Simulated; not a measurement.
# NiO2Sc2, a composed functional: a self-consistent calculation at fixed positions

Program: an electronic-structure code (development build), plane waves with its own PAW datasets. The cell is a known structure type with other elements put in, then strained and with its atoms displaced. It was generated, and needn't be a real material.

## Input

Lengths are in Å, energies in eV and positions fractional. Keys for the starting density, mixing and convergence are left out.

```yaml
crystal:
  lattice:
    - [0.024759, 2.856549, 0.002792]
    - [2.486006, -1.406833, 0.014908]
    - [-0.872275, 1.413435, -7.889849]
  atoms:
    - { symbol: Ni, position: [0.98636, 0.004983, 0.997525], spin: 2.0 }
    - { symbol: O, position: [0.376597, 0.675201, 0.868906], spin: 0.0 }
    - { symbol: O, position: [0.602723, 0.34821, 0.116552], spin: 0.0 }
    - { symbol: Sc, position: [0.78544, 0.253635, 0.640312], spin: 0.0 }
    - { symbol: Sc, position: [0.242634, 0.823774, 0.378694], spin: 0.0 }
kpoints:
  mp_grid: { grid: [7, 7, 3], shift: [0, 0, 0] }
magnetization:
  spin_polarized: true
scf:
  occupations: { method: fermi_dirac }
hamiltonian:
  pseudopotentials: { kind: paw }
  xc: { exchange: pbe, correlation: pbe, exx: { coeff: 0.354 } }
basis:
  ecutwfc: 420
```

## Result

- Free energy: -11244.1051 eV per cell, -2248.8210 eV per atom (its zero depends on the PAW datasets)
- Energy extrapolated to zero smearing: -11244.1034 eV per cell
- Valence electrons: 52
- k-points at the start of the run: 74
- Spin: collinear
- Total spin moment of the cell: about 0.3 μB

Electrons near each atom are the smooth valence density's integral over a sphere (radii in Å: Ni 1.38, O 0.95, Sc 1.40). The spheres may overlap, only waves up to 11 Å⁻¹ are summed, and the values aren't ionic charges. The spin moments are the program's own, from other spheres that don't overlap.

| Atom | Electrons | Spin moment, μB |
|---|---|---|
| Ni 1 | 18.77 | 1.57 |
| O 2 | 5.81 | 0.04 |
| O 3 | 5.79 | 0.04 |
| Sc 4 | 9.94 | -0.35 |
| Sc 5 | 9.88 | -0.41 |

Long-wave Fourier components of the smooth valence density, as its integral over the cell times exp(-iG·r), in electrons:

| h k l | d, Å | Re | Im |
|---|---|---|---|
| 0 0 1 | 7.885 | 11.8 | 1.45 |
| 0 0 2 | 3.943 | 14.3 | 0.56 |
| 0 0 3 | 2.628 | 15.3 | -1.77 |
| 1 0 0 | 2.486 | 7.59 | 0.54 |
| 0 1 0 | 2.481 | 10.3 | -0.62 |
| 0 1 -1 | 2.450 | 5.17 | 0.84 |
| 1 -1 1 | 2.449 | 9.75 | 0.83 |
| 1 0 1 | 2.440 | 3.14 | 2.39 |
| 1 -1 0 | 2.407 | 1.31 | -0.23 |
| 1 0 -1 | 2.308 | 10.6 | 0.50 |
| 0 1 1 | 2.290 | 9.89 | -1.63 |
| 1 -1 2 | 2.276 | 8.62 | 0.23 |
| 0 1 -2 | 2.221 | 25.9 | -2.75 |
| 1 0 2 | 2.202 | 24.3 | 0.18 |

This state isn't known to be the ground state.
